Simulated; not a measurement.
# Cd2MnSnTe4, r2SCAN: a self-consistent calculation at fixed positions

Program: an electronic-structure code (development build), plane waves with its own PAW datasets. The cell is a known structure type with other elements put in, at an estimated volume. It was generated, and needn't be a real material.

## Input

Lengths are in Å, energies in eV and positions fractional. Keys for the starting density, mixing and convergence are left out.

```yaml
crystal:
  lattice:
    - [-4.166084, 4.166084, 3.504218]
    - [4.166084, -4.166084, 3.504218]
    - [4.166084, 4.166084, -3.504218]
  atoms:
    - { symbol: Cd, position: [0.5, 0.0, 0.5] }
    - { symbol: Cd, position: [0.0, 0.5, 0.5] }
    - { symbol: Mn, position: [0.5, 0.5, 0.0] }
    - { symbol: Sn, position: [0.0, 0.0, 0.0] }
    - { symbol: Te, position: [0.4262, 0.4262, 0.3588] }
    - { symbol: Te, position: [0.5738, 0.9326, 0.0] }
    - { symbol: Te, position: [0.0674, 0.0674, 0.6412] }
    - { symbol: Te, position: [0.9326, 0.5738, 0.0] }
kpoints:
  mp_grid: { grid: [4, 4, 3], shift: [0.5, 0.5, 0.0] }
magnetization:
  spin_polarized: false
scf:
  occupations: { method: fermi_dirac }
  lower_state_search: "off"
hamiltonian:
  pseudopotentials: { kind: paw }
  xc: r2scan
basis:
  ecutwfc: 500
```

## Result

- Free energy: -54455.9048 eV per cell, -6806.9881 eV per atom (its zero depends on the PAW datasets)
- Energy extrapolated to zero smearing: -54455.7977 eV per cell
- Valence electrons: 133
- k-points at the start of the run: 16
- Spin: not polarised

Electrons near each atom are the smooth valence density's integral over a sphere (radii in Å: Cd 1.40, Mn 1.40, Sn 1.40, Te 1.40). The spheres may overlap, only waves up to 11 Å⁻¹ are summed, and the values aren't ionic charges.

| Atom | Electrons |
|---|---|
| Cd 1 | 18.54 |
| Cd 2 | 18.54 |
| Mn 3 | 14.07 |
| Sn 4 | 12.30 |
| Te 5 | 14.09 |
| Te 6 | 14.09 |
| Te 7 | 14.09 |
| Te 8 | 14.09 |

Long-wave Fourier components of the smooth valence density, as its integral over the cell times exp(-iG·r), in electrons:

| h k l | d, Å | Re | Im |
|---|---|---|---|
| 0 0 1 | 5.892 | -0.30 | 0.00 |
| 1 -1 0 | 5.892 | -0.30 | 0.00 |
| 0 1 0 | 5.363 | -1.32 | 0.00 |
| 0 1 -1 | 5.363 | -1.32 | 0.00 |
| 1 0 0 | 5.363 | -1.32 | 0.00 |
| 1 0 -1 | 5.363 | -1.32 | 0.00 |
| 1 -1 1 | 4.166 | 24.5 | 0.00 |
| 1 -1 -1 | 4.166 | 24.5 | 0.00 |
| 1 1 -1 | 3.504 | 7.37 | 0.00 |
| 0 1 1 | 3.290 | -2.40 | 28.4 |
| 0 1 -2 | 3.290 | -2.40 | 28.4 |
| 1 0 1 | 3.290 | -2.40 | 28.4 |
| 1 0 -2 | 3.290 | -2.40 | 28.4 |
| 1 -2 0 | 3.290 | -2.40 | 28.4 |

This state isn't known to be the ground state.
